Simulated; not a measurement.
# Ti2NdSmGe2, a composed functional: a self-consistent calculation at fixed positions

Program: an electronic-structure code (development build), plane waves with its own PAW datasets. The cell is a crystal's, with a point defect. It was generated, and needn't be a real material.

## Input

Lengths are in Å, energies in eV and positions fractional. Keys for the starting density, mixing and convergence are left out.

```yaml
crystal:
  lattice:
    - [4.172755, 0.112516, -0.066845]
    - [0.112516, 4.045864, -0.028347]
    - [-0.127112, -0.053905, 7.782789]
  atoms:
    - { symbol: Ti, position: [0.790746, 0.198769, 0.000868] }
    - { symbol: Ti, position: [0.27788, 0.731837, 0.989472] }
    - { symbol: Nd, position: [0.277205, 0.224079, 0.636281] }
    - { symbol: Sm, position: [0.732977, 0.733867, 0.362364] }
    - { symbol: Ge, position: [0.269309, 0.235873, 0.283355] }
    - { symbol: Ge, position: [0.728879, 0.650939, 0.69739] }
kpoints:
  mp_grid: { grid: [4, 5, 3], shift: [0.5, 0.0, 0.0] }
magnetization:
  spin_polarized: false
scf:
  occupations: { method: fermi_dirac, width: 0.028 }
  lower_state_search: standard
hamiltonian:
  pseudopotentials: { kind: paw }
  xc: { exchange: r2scan, correlation: pbe }
basis:
  ecutwfc: 500
```

## Result

- Free energy: -29207.7989 eV per cell, -4867.9665 eV per atom (its zero depends on the PAW datasets)
- Energy extrapolated to zero smearing: -29207.7687 eV per cell
- Valence electrons: 82
- k-points at the start of the run: 30
- Spin: not polarised

Electrons near each atom are the smooth valence density's integral over a sphere (radii in Å: Ti 1.40, Nd 1.40, Sm 1.40, Ge 1.40). The spheres may overlap, only waves up to 11 Å⁻¹ are summed, and the values aren't ionic charges.

| Atom | Electrons |
|---|---|
| Ti 1 | 10.60 |
| Ti 2 | 10.62 |
| Nd 3 | 11.65 |
| Sm 4 | 13.83 |
| Ge 5 | 13.19 |
| Ge 6 | 13.28 |

Long-wave Fourier components of the smooth valence density, as its integral over the cell times exp(-iG·r), in electrons:

| h k l | d, Å | Re | Im |
|---|---|---|---|
| 0 0 1 | 7.779 | -2.39 | -1.40 |
| 1 0 0 | 4.166 | -4.97 | 2.04 |
| 0 1 0 | 4.041 | -3.52 | 0.52 |
| 0 0 2 | 3.890 | -4.58 | 0.83 |
| 1 0 -1 | 3.722 | 9.25 | -2.34 |
| 1 0 1 | 3.625 | -3.19 | -3.18 |
| 0 1 -1 | 3.605 | 8.98 | 3.57 |
| 0 1 1 | 3.568 | -2.25 | -6.79 |
| 1 1 0 | 2.983 | -17.4 | -8.06 |
| 1 0 -2 | 2.889 | 6.33 | 0.42 |
| 1 -1 0 | 2.825 | 19.1 | -2.71 |
| 0 1 -2 | 2.820 | 11.1 | 0.50 |
| 1 1 -1 | 2.816 | 21.7 | -1.57 |
| 1 0 2 | 2.799 | -0.31 | 0.92 |

This state isn't known to be the ground state.
